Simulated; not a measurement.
# HgLi3, r2SCAN: a self-consistent calculation at fixed positions

Program: an electronic-structure code (development build), plane waves with its own PAW datasets. The cell is a known structure type with other elements put in, at an estimated volume. It was generated, and needn't be a real material.

## Input

Lengths are in Å, energies in eV and positions fractional. Keys for the starting density, mixing and convergence are left out.

```yaml
crystal:
  lattice:
    - [0.0, 3.275721, 3.275721]
    - [3.275721, 0.0, 3.275721]
    - [3.275721, 3.275721, 0.0]
  atoms:
    - { symbol: Hg, position: [0.0, 0.0, 0.0] }
    - { symbol: Li, position: [0.5, 0.5, 0.5] }
    - { symbol: Li, position: [0.25, 0.25, 0.25] }
    - { symbol: Li, position: [0.75, 0.75, 0.75] }
kpoints:
  mp_grid: { grid: [5, 5, 5], shift: [0.0, 0.0, 0.0] }
magnetization:
  spin_polarized: false
scf:
  occupations: { method: fermi_dirac }
  lower_state_search: "off"
hamiltonian:
  pseudopotentials: { kind: paw }
  xc: r2scan
basis:
  ecutwfc: 500
```

## Result

- Free energy: -14444.3632 eV per cell, -3611.0908 eV per atom (its zero depends on the PAW datasets)
- Energy extrapolated to zero smearing: -14444.3252 eV per cell
- Valence electrons: 29
- k-points at the start of the run: 10
- Spin: not polarised

Electrons near each atom are the smooth valence density's integral over a sphere (radii in Å: Hg 1.40, Li 1.40). The spheres may overlap, only waves up to 11 Å⁻¹ are summed, and the values aren't ionic charges.

| Atom | Electrons |
|---|---|
| Hg 1 | 18.61 |
| Li 2 | 2.53 |
| Li 3 | 2.67 |
| Li 4 | 2.67 |

Long-wave Fourier components of the smooth valence density, as its integral over the cell times exp(-iG·r), in electrons:

| h k l | d, Å | Re | Im |
|---|---|---|---|
| 0 1 0 | 3.783 | 12.7 | 0.00 |
| 1 0 0 | 3.783 | 12.7 | 0.00 |
| 1 1 1 | 3.783 | 12.7 | 0.00 |
| 0 0 1 | 3.783 | 12.7 | 0.00 |
| 0 1 1 | 3.276 | 11.4 | 0.00 |
| 1 0 1 | 3.276 | 11.4 | 0.00 |
| 1 1 0 | 3.276 | 11.4 | 0.00 |
| 1 1 2 | 2.316 | 14.3 | 0.00 |
| 1 2 1 | 2.316 | 14.3 | 0.00 |
| 1 -1 0 | 2.316 | 14.3 | 0.00 |
| 2 1 1 | 2.316 | 14.3 | 0.00 |
| 0 1 -1 | 2.316 | 14.3 | 0.00 |
| 1 0 -1 | 2.316 | 14.3 | 0.00 |
| 0 1 2 | 1.975 | 6.08 | 0.00 |

This state isn't known to be the ground state.
